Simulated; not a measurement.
# Mo4Al4B4, a composed functional: a self-consistent calculation at fixed positions

Program: an electronic-structure code (development build), plane waves with its own PAW datasets. The cell is strained, with displaced atoms. It was generated, and needn't be a real material.

## Input

Lengths are in Å, energies in eV and positions fractional. Keys for the starting density, mixing and convergence are left out.

```yaml
crystal:
  lattice:
    - [3.180373, -0.012547, 0.002028]
    - [1.61749, -7.000381, 0.059518]
    - [-0.003923, 0.052003, -6.168158]
  atoms:
    - { symbol: Mo, position: [0.39603, 0.186097, 0.384863] }
    - { symbol: Mo, position: [0.388813, 0.174985, 0.863659] }
    - { symbol: Mo, position: [0.578734, 0.830339, 0.117005] }
    - { symbol: Mo, position: [0.548456, 0.828722, 0.634479] }
    - { symbol: Al, position: [0.211602, 0.576047, 0.365495] }
    - { symbol: Al, position: [0.213297, 0.607305, 0.86775] }
    - { symbol: Al, position: [0.784107, 0.373499, 0.104932] }
    - { symbol: Al, position: [0.75066, 0.395836, 0.654043] }
    - { symbol: B, position: [0.996204, 0.051986, 0.107498] }
    - { symbol: B, position: [0.955787, 0.053146, 0.593007] }
    - { symbol: B, position: [0.96049, 0.958545, 0.355726] }
    - { symbol: B, position: [0.99806, 0.923174, 0.859951] }
kpoints:
  mp_grid: { grid: [6, 3, 3], shift: [0.5, 0.0, 0.0] }
magnetization:
  spin_polarized: false
scf:
  occupations: { method: methfessel_paxton, width: 0.0152 }
  lower_state_search: "off"
hamiltonian:
  pseudopotentials: { kind: paw }
  xc: { exchange: rpw86, correlation: lyp }
basis:
  ecutwfc: 420
```

## Result

- Free energy: -22808.4585 eV per cell, -1900.7049 eV per atom (its zero depends on the PAW datasets)
- Energy extrapolated to zero smearing: -22808.4584 eV per cell
- Valence electrons: 80
- k-points at the start of the run: 27
- Spin: not polarised

Electrons near each atom are the smooth valence density's integral over a sphere (radii in Å: Mo 1.40, Al 1.40, B 1.15). The spheres may overlap, only waves up to 11 Å⁻¹ are summed, and the values aren't ionic charges.

| Atom | Electrons |
|---|---|
| Mo 1 | 13.10 |
| Mo 2 | 13.12 |
| Mo 3 | 13.07 |
| Mo 4 | 13.10 |
| Al 5 | 2.35 |
| Al 6 | 2.68 |
| Al 7 | 2.66 |
| Al 8 | 2.70 |
| B 9 | 3.52 |
| B 10 | 3.57 |
| B 11 | 3.60 |
| B 12 | 3.49 |

Long-wave Fourier components of the smooth valence density, as the integral over the cell of the density times exp(-iG·r), in electrons:

| h k l | d, Å | Re | Im |
|---|---|---|---|
| 0 1 0 | 6.993 | 24.9 | -1.06 |
| 0 0 1 | 6.168 | 0.21 | 2.28 |
| 0 1 -1 | 4.665 | 0.84 | 1.36 |
| 0 1 1 | 4.588 | -0.27 | 2.72 |
| 0 2 0 | 3.497 | -15.0 | 1.75 |
| 1 1 0 | 3.106 | -20.2 | -1.76 |
| 1 0 0 | 3.096 | -21.0 | -2.97 |
| 0 0 2 | 3.084 | -0.23 | 0.11 |
| 0 2 -1 | 3.064 | 0.10 | 1.98 |
| 0 2 1 | 3.020 | 0.39 | 0.28 |
| 0 1 -2 | 2.839 | -22.9 | 0.34 |
| 0 1 2 | 2.804 | 23.1 | -1.50 |
| 1 1 -1 | 2.780 | -2.02 | -0.15 |
| 1 0 1 | 2.770 | 1.90 | -0.53 |

This state isn't known to be the ground state.
